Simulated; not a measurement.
# Ru4Te8, a composed functional: a self-consistent calculation at fixed positions

Program: an electronic-structure code (development build), plane waves with its own PAW datasets. The cell is a slab in vacuum. It was generated, and needn't be a real material.

## Input

Lengths are in Å, energies in eV and positions fractional. Keys for the starting density, mixing and convergence are left out.

```yaml
crystal:
  lattice:
    - [6.442491, 0.0, 0.0]
    - [-0.223855, 6.396751, 0.0]
    - [0.0, 0.0, 16.011274]
  atoms:
    - { symbol: Ru, position: [0.987514, 0.040461, 0.322446] }
    - { symbol: Ru, position: [0.971755, 0.494321, 0.098956] }
    - { symbol: Ru, position: [0.493891, 0.972099, 0.112226] }
    - { symbol: Ru, position: [0.496857, 0.479454, 0.302234] }
    - { symbol: Te, position: [0.391466, 0.341654, 0.052338] }
    - { symbol: Te, position: [0.67655, 0.881601, 0.36829] }
    - { symbol: Te, position: [0.126811, 0.627332, 0.255228] }
    - { symbol: Te, position: [0.882896, 0.124463, 0.151015] }
    - { symbol: Te, position: [0.584064, 0.575564, 0.148386] }
    - { symbol: Te, position: [0.393249, 0.106425, 0.264798] }
    - { symbol: Te, position: [0.895922, 0.410539, 0.365721] }
    - { symbol: Te, position: [0.135332, 0.853587, 0.057117] }
kpoints:
  mp_grid: { grid: [3, 3, 1], shift: [0.5, 0.5, 0.0] }
magnetization:
  spin_polarized: false
scf:
  occupations: { method: fermi_dirac }
  lower_state_search: "off"
hamiltonian:
  pseudopotentials: { kind: paw }
  xc:
    exchange: { pbe: { weight: 1.0, kappa: 0.926, mu: 0.2264 } }
    correlation: { pbe: { weight: 1.0, beta: 0.0796 } }
basis:
  ecutwfc: 420
```

## Result

- Free energy: -79390.1183 eV per cell, -6615.8432 eV per atom (its zero depends on the PAW datasets)
- Energy extrapolated to zero smearing: -79390.0148 eV per cell
- Valence electrons: 192
- k-points at the start of the run: 5
- Spin: not polarised

Electrons near each atom are the smooth valence density's integral over a sphere (radii in Å: Ru 1.40, Te 1.40). The spheres may overlap, only waves up to 11 Å⁻¹ are summed, and the values aren't ionic charges.

| Atom | Electrons |
|---|---|
| Ru 1 | 15.23 |
| Ru 2 | 15.09 |
| Ru 3 | 15.17 |
| Ru 4 | 15.11 |
| Te 5 | 14.24 |
| Te 6 | 14.23 |
| Te 7 | 14.09 |
| Te 8 | 14.12 |
| Te 9 | 14.32 |
| Te 10 | 14.16 |
| Te 11 | 14.17 |
| Te 12 | 14.18 |

Long-wave Fourier components of the smooth valence density, as its integral over the cell times exp(-iG·r), in electrons:

| h k l | d, Å | Re | Im |
|---|---|---|---|
| 0 0 1 | 16.011 | 37.7 | -138 |
| 0 0 2 | 8.006 | -32.0 | -21.6 |
| 1 0 0 | 6.439 | 0.12 | 2.29 |
| 0 1 0 | 6.397 | -2.44 | -4.11 |
| 1 0 1 | 5.974 | -0.74 | -19.1 |
| 1 0 -1 | 5.974 | -11.7 | -20.6 |
| 0 1 1 | 5.940 | -6.58 | 1.63 |
| 0 1 -1 | 5.940 | 0.51 | -1.55 |
| 0 0 3 | 5.337 | 28.0 | -34.8 |
| 1 0 2 | 5.017 | -9.77 | 5.27 |
| 1 0 -2 | 5.017 | 16.5 | -11.4 |
| 0 1 2 | 4.997 | 2.26 | 5.85 |
| 0 1 -2 | 4.997 | -1.08 | -0.41 |
| 1 -1 0 | 4.619 | -2.31 | -2.85 |

This state isn't known to be the ground state.
